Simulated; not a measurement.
# O4I2Bi2Ba2, a composed functional: a self-consistent calculation at fixed positions

Program: an electronic-structure code (development build), plane waves with its own PAW datasets. The cell is strained, with displaced atoms. It was generated, and needn't be a real material.

## Input

Lengths are in Å, energies in eV and positions fractional. Keys for the starting density, mixing and convergence are left out.

```yaml
crystal:
  lattice:
    - [6.130253, -0.003584, -0.032552]
    - [3.069281, -7.116198, -0.036009]
    - [0.031325, -0.016384, -5.845641]
  atoms:
    - { symbol: O, position: [0.251264, 0.005252, 0.996018] }
    - { symbol: O, position: [0.741561, 0.003941, 0.510818] }
    - { symbol: O, position: [0.752793, 0.005823, 0.987827] }
    - { symbol: O, position: [0.250477, 0.008442, 0.503912] }
    - { symbol: I, position: [0.739681, 0.511436, 0.7449] }
    - { symbol: I, position: [0.260237, 0.485636, 0.255639] }
    - { symbol: Bi, position: [0.061729, 0.866101, 0.734669] }
    - { symbol: Bi, position: [0.931479, 0.138277, 0.254644] }
    - { symbol: Ba, position: [0.390111, 0.202886, 0.756549] }
    - { symbol: Ba, position: [0.603201, 0.793562, 0.250584] }
kpoints:
  mp_grid: { grid: [3, 3, 3], shift: [0.5, 0.0, 0.0] }
magnetization:
  spin_polarized: false
scf:
  occupations: { method: gaussian, width: 0.0247 }
  lower_state_search: "off"
hamiltonian:
  pseudopotentials: { kind: paw }
  xc: { exchange: r2scan, correlation: pbe }
basis:
  ecutwfc: 500
```

## Result

- Free energy: -54084.8479 eV per cell, -5408.4848 eV per atom (its zero depends on the PAW datasets)
- Energy extrapolated to zero smearing: -54084.8479 eV per cell
- Valence electrons: 108
- k-points at the start of the run: 14
- Spin: not polarised

Electrons near each atom are the smooth valence density's integral over a sphere (radii in Å: O 0.95, I 1.40, Bi 1.40, Ba 1.40). The spheres may overlap, only waves up to 11 Å⁻¹ are summed, and the values aren't ionic charges.

| Atom | Electrons |
|---|---|
| O 1 | 5.64 |
| O 2 | 5.66 |
| O 3 | 5.64 |
| O 4 | 5.66 |
| I 5 | 15.15 |
| I 6 | 15.15 |
| Bi 7 | 12.59 |
| Bi 8 | 12.54 |
| Ba 9 | 7.45 |
| Ba 10 | 7.39 |

Long-wave Fourier components of the smooth valence density, as the integral over the cell of the density times exp(-iG·r), in electrons:

| h k l | d, Å | Re | Im |
|---|---|---|---|
| 0 1 0 | 7.114 | 14.1 | -1.36 |
| 0 0 1 | 5.845 | -2.20 | 1.11 |
| 1 1 0 | 5.632 | 9.17 | -0.19 |
| 1 0 0 | 5.628 | 8.70 | 0.19 |
| 0 1 1 | 4.529 | -6.82 | 0.62 |
| 0 1 -1 | 4.504 | 7.06 | -2.06 |
| 1 1 1 | 4.080 | 9.10 | -0.30 |
| 1 0 1 | 4.069 | -11.9 | 0.36 |
| 1 0 -1 | 4.039 | 10.1 | -0.11 |
| 1 1 -1 | 4.032 | -10.6 | -0.16 |
| 1 2 0 | 3.753 | 9.97 | 0.18 |
| 1 -1 0 | 3.749 | 12.6 | 0.17 |
| 0 2 0 | 3.557 | 32.5 | -1.16 |
| 1 2 1 | 3.174 | -44.5 | -0.95 |

This state isn't known to be the ground state.
